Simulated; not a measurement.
# As8Dy4Ag4, r2SCAN: a self-consistent calculation at fixed positions

Program: an electronic-structure code (development build), plane waves with its own PAW datasets. The cell is a known structure type with other elements put in, at an estimated volume. It was generated, and needn't be a real material.

## Input

Lengths are in Å, energies in eV and positions fractional. Keys for the starting density, mixing and convergence are left out.

```yaml
crystal:
  lattice:
    - [20.72167022, 0.0, 0.0]
    - [0.0, 3.94963552, 0.0]
    - [0.0, 0.0, 4.01010986]
  atoms:
    - { symbol: As, position: [0.00161, 0.25, 0.2016] }
    - { symbol: As, position: [0.49839, 0.75, 0.7016] }
    - { symbol: As, position: [0.50161, 0.25, 0.2984] }
    - { symbol: As, position: [0.99839, 0.75, 0.7984] }
    - { symbol: Dy, position: [0.11571, 0.25, 0.7253] }
    - { symbol: Dy, position: [0.38429, 0.75, 0.2253] }
    - { symbol: Dy, position: [0.61571, 0.25, 0.7747] }
    - { symbol: Dy, position: [0.88429, 0.75, 0.2747] }
    - { symbol: Ag, position: [0.25021, 0.25, 0.2244] }
    - { symbol: Ag, position: [0.24979, 0.75, 0.7244] }
    - { symbol: Ag, position: [0.75021, 0.25, 0.2756] }
    - { symbol: Ag, position: [0.74979, 0.75, 0.7756] }
    - { symbol: As, position: [0.33884, 0.25, 0.7247] }
    - { symbol: As, position: [0.16116, 0.75, 0.2247] }
    - { symbol: As, position: [0.83884, 0.25, 0.7753] }
    - { symbol: As, position: [0.66116, 0.75, 0.2753] }
kpoints:
  mp_grid: { grid: [1, 5, 5], shift: [0.5, 0.0, 0.5] }
magnetization:
  spin_polarized: false
scf:
  occupations: { method: fermi_dirac, width: 0.0263 }
  lower_state_search: standard
hamiltonian:
  pseudopotentials: { kind: paw }
  xc: r2scan
basis:
  ecutwfc: 500
```

## Result

- Free energy: -111798.7013 eV per cell, -6987.4188 eV per atom (its zero depends on the PAW datasets)
- Energy extrapolated to zero smearing: -111798.6022 eV per cell
- Valence electrons: 276
- k-points at the start of the run: 9
- Spin: not polarised

Electrons near each atom are the smooth valence density's integral over a sphere (radii in Å: As 1.40, Dy 1.40, Ag 1.40). The spheres may overlap, only waves up to 11 Å⁻¹ are summed, and the values aren't ionic charges.

| Atom | Electrons |
|---|---|
| As 1 | 14.08 |
| As 2 | 14.08 |
| As 3 | 14.08 |
| As 4 | 14.08 |
| Dy 5 | 17.81 |
| Dy 6 | 17.81 |
| Dy 7 | 17.81 |
| Dy 8 | 17.81 |
| Ag 9 | 18.23 |
| Ag 10 | 18.23 |
| Ag 11 | 18.23 |
| Ag 12 | 18.23 |
| As 13 | 14.24 |
| As 14 | 14.24 |
| As 15 | 14.24 |
| As 16 | 14.24 |

Long-wave Fourier components of the smooth valence density, as its integral over the cell times exp(-iG·r), in electrons:

| h k l | d, Å | Re | Im |
|---|---|---|---|
| 2 0 0 | 10.361 | -31.9 | 0.00 |
| 4 0 0 | 5.180 | 20.3 | 0.00 |
| 1 0 1 | 3.937 | 11.1 | 0.00 |
| 1 0 -1 | 3.937 | 11.1 | 0.00 |
| 2 0 1 | 3.740 | 15.1 | 0.00 |
| 2 0 -1 | 3.740 | -15.1 | 0.00 |
| 2 1 0 | 3.691 | -16.6 | 0.00 |
| 2 -1 0 | 3.691 | 16.6 | 0.00 |
| 3 0 1 | 3.468 | 11.1 | 0.00 |
| 3 0 -1 | 3.468 | 11.1 | 0.00 |
| 6 0 0 | 3.454 | 12.1 | 0.00 |
| 4 0 1 | 3.171 | 42.7 | 0.00 |
| 4 0 -1 | 3.171 | -42.7 | 0.00 |
| 4 1 0 | 3.141 | -46.8 | 0.00 |

This state isn't known to be the ground state.
